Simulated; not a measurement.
# Au2Yb2Sb2, r2SCAN: a self-consistent calculation at fixed positions

Program: an electronic-structure code (development build), plane waves with its own PAW datasets. The cell is strained, with displaced atoms. It was generated, and needn't be a real material.

## Input

Lengths are in Å, energies in eV and positions fractional. Keys for the starting density, mixing and convergence are left out.

```yaml
crystal:
  lattice:
    - [4.645873, -0.009125, -0.001094]
    - [-2.330839, 4.029404, -0.010866]
    - [-0.001823, -0.021964, 7.742167]
  atoms:
    - { symbol: Au, position: [0.304785, 0.642918, 0.031529] }
    - { symbol: Au, position: [0.769058, 0.396708, 0.571193] }
    - { symbol: Yb, position: [0.012465, 0.982165, 0.255037], spin: 1.0 }
    - { symbol: Yb, position: [0.050701, 0.047819, 0.732469], spin: -1.0 }
    - { symbol: Sb, position: [0.379362, 0.664774, 0.454705] }
    - { symbol: Sb, position: [0.681287, 0.371144, 0.018343] }
kpoints:
  mp_grid: { grid: [5, 5, 3], shift: [0.0, 0.0, 0.0] }
magnetization:
  spin_polarized: true
scf:
  occupations: { method: fermi_dirac, width: 0.0158 }
hamiltonian:
  pseudopotentials: { kind: paw }
  xc: r2scan
basis:
  ecutwfc: 500
```

## Result

- Free energy: -66941.5343 eV per cell, -11156.9224 eV per atom (its zero depends on the PAW datasets)
- Energy extrapolated to zero smearing: -66941.5330 eV per cell
- Valence electrons: 116
- k-points at the start of the run: 38
- Spin: collinear, with every site's spin moment under 0.01 μB

Electrons near each atom are the smooth valence density's integral over a sphere (radii in Å: Au 1.40, Yb 1.40, Sb 1.40). The spheres may overlap, only waves up to 11 Å⁻¹ are summed, and the values aren't ionic charges.

| Atom | Electrons |
|---|---|
| Au 1 | 18.04 |
| Au 2 | 17.99 |
| Yb 3 | 22.09 |
| Yb 4 | 22.03 |
| Sb 5 | 13.28 |
| Sb 6 | 13.32 |

Long-wave Fourier components of the smooth valence density, as the integral over the cell of the density times exp(-iG·r), in electrons:

| h k l | d, Å | Re | Im |
|---|---|---|---|
| 0 0 1 | 7.742 | -1.34 | -1.38 |
| 1 -1 0 | 4.031 | 13.5 | -1.55 |
| 0 1 0 | 4.025 | 3.35 | 0.55 |
| 1 0 0 | 4.017 | 21.2 | -4.25 |
| 0 0 2 | 3.871 | 4.22 | -16.0 |
| 0 1 -1 | 3.579 | -17.6 | 3.98 |
| 1 -1 1 | 3.579 | 2.42 | -0.28 |
| 1 -1 -1 | 3.572 | -7.68 | 2.52 |
| 1 0 -1 | 3.570 | -0.52 | -11.1 |
| 0 1 1 | 3.563 | 11.5 | 0.89 |
| 1 0 1 | 3.561 | -10.4 | -4.69 |
| 0 1 -2 | 2.798 | -43.1 | 0.57 |
| 1 -1 2 | 2.795 | -54.1 | 11.7 |
| 1 0 -2 | 2.792 | -49.7 | 10.3 |

This state isn't known to be the ground state.
